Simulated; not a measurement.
# F2Br6, a composed functional: a self-consistent calculation at fixed positions

Program: an electronic-structure code (development build), plane waves with its own PAW datasets. The cell is a known structure type with other elements put in, at an estimated volume, with no exact symmetry. It was generated, and needn't be a real material.

## Input

Lengths are in Å, energies in eV and positions fractional. Keys for the starting density, mixing and convergence are left out.

```yaml
crystal:
  lattice:
    - [3.74011277, 6.37773082, -0.09241488]
    - [-3.69897375, 6.35397927, -0.18440726]
    - [0.05091669, -0.08846107, 4.08361342]
  atoms:
    - { symbol: F, position: [0.320472, 0.32734, 0.219448] }
    - { symbol: F, position: [0.666778, 0.662188, 0.722511] }
    - { symbol: Br, position: [0.3661, 0.891646, 0.256316] }
    - { symbol: Br, position: [0.076708, 0.289811, 0.710293] }
    - { symbol: Br, position: [0.729943, 0.354459, 0.26376] }
    - { symbol: Br, position: [0.622331, 0.119531, 0.760323] }
    - { symbol: Br, position: [0.912643, 0.677245, 0.260186] }
    - { symbol: Br, position: [0.275791, 0.613313, 0.757124] }
kpoints:
  mp_grid: { grid: [3, 3, 5], shift: [0.5, 0.5, 0.0] }
magnetization:
  spin_polarized: false
scf:
  occupations: { method: fermi_dirac }
  lower_state_search: "off"
hamiltonian:
  pseudopotentials: { kind: paw }
  xc: { exchange: { rpw86: 0.9, slater: 0.1 }, correlation: lyp }
basis:
  ecutwfc: 420
```

## Result

- Free energy: -18426.0734 eV per cell, -2303.2592 eV per atom (its zero depends on the PAW datasets)
- Energy extrapolated to zero smearing: -18425.8513 eV per cell
- Valence electrons: 56
- k-points at the start of the run: 23
- Spin: not polarised

Electrons near each atom are the smooth valence density's integral over a sphere (radii in Å: F 0.96, Br 1.40). The spheres may overlap, only waves up to 11 Å⁻¹ are summed, and the values aren't ionic charges.

| Atom | Electrons |
|---|---|
| F 1 | 6.52 |
| F 2 | 6.52 |
| Br 3 | 5.68 |
| Br 4 | 5.69 |
| Br 5 | 5.70 |
| Br 6 | 5.70 |
| Br 7 | 5.68 |
| Br 8 | 5.68 |

Long-wave Fourier components of the smooth valence density, as its integral over the cell times exp(-iG·r), in electrons:

| h k l | d, Å | Re | Im |
|---|---|---|---|
| 1 0 0 | 6.441 | -5.84 | -0.20 |
| 0 1 0 | 6.401 | -9.67 | -1.67 |
| 1 1 0 | 6.361 | -7.10 | -0.92 |
| 0 0 1 | 4.080 | -1.23 | -0.09 |
| 1 -1 0 | 3.719 | 1.12 | 0.05 |
| 2 1 0 | 3.696 | 2.84 | 0.12 |
| 1 2 0 | 3.673 | 6.87 | -0.85 |
| 0 1 -1 | 3.510 | 4.53 | -0.78 |
| 1 1 -1 | 3.504 | -2.69 | 1.82 |
| 1 0 -1 | 3.447 | 4.12 | -1.05 |
| 1 0 1 | 3.446 | -5.98 | -2.45 |
| 0 1 1 | 3.374 | -3.79 | -1.44 |
| 1 1 1 | 3.368 | 3.62 | 3.81 |
| 2 0 0 | 3.220 | -9.36 | -0.09 |

This state isn't known to be the ground state.
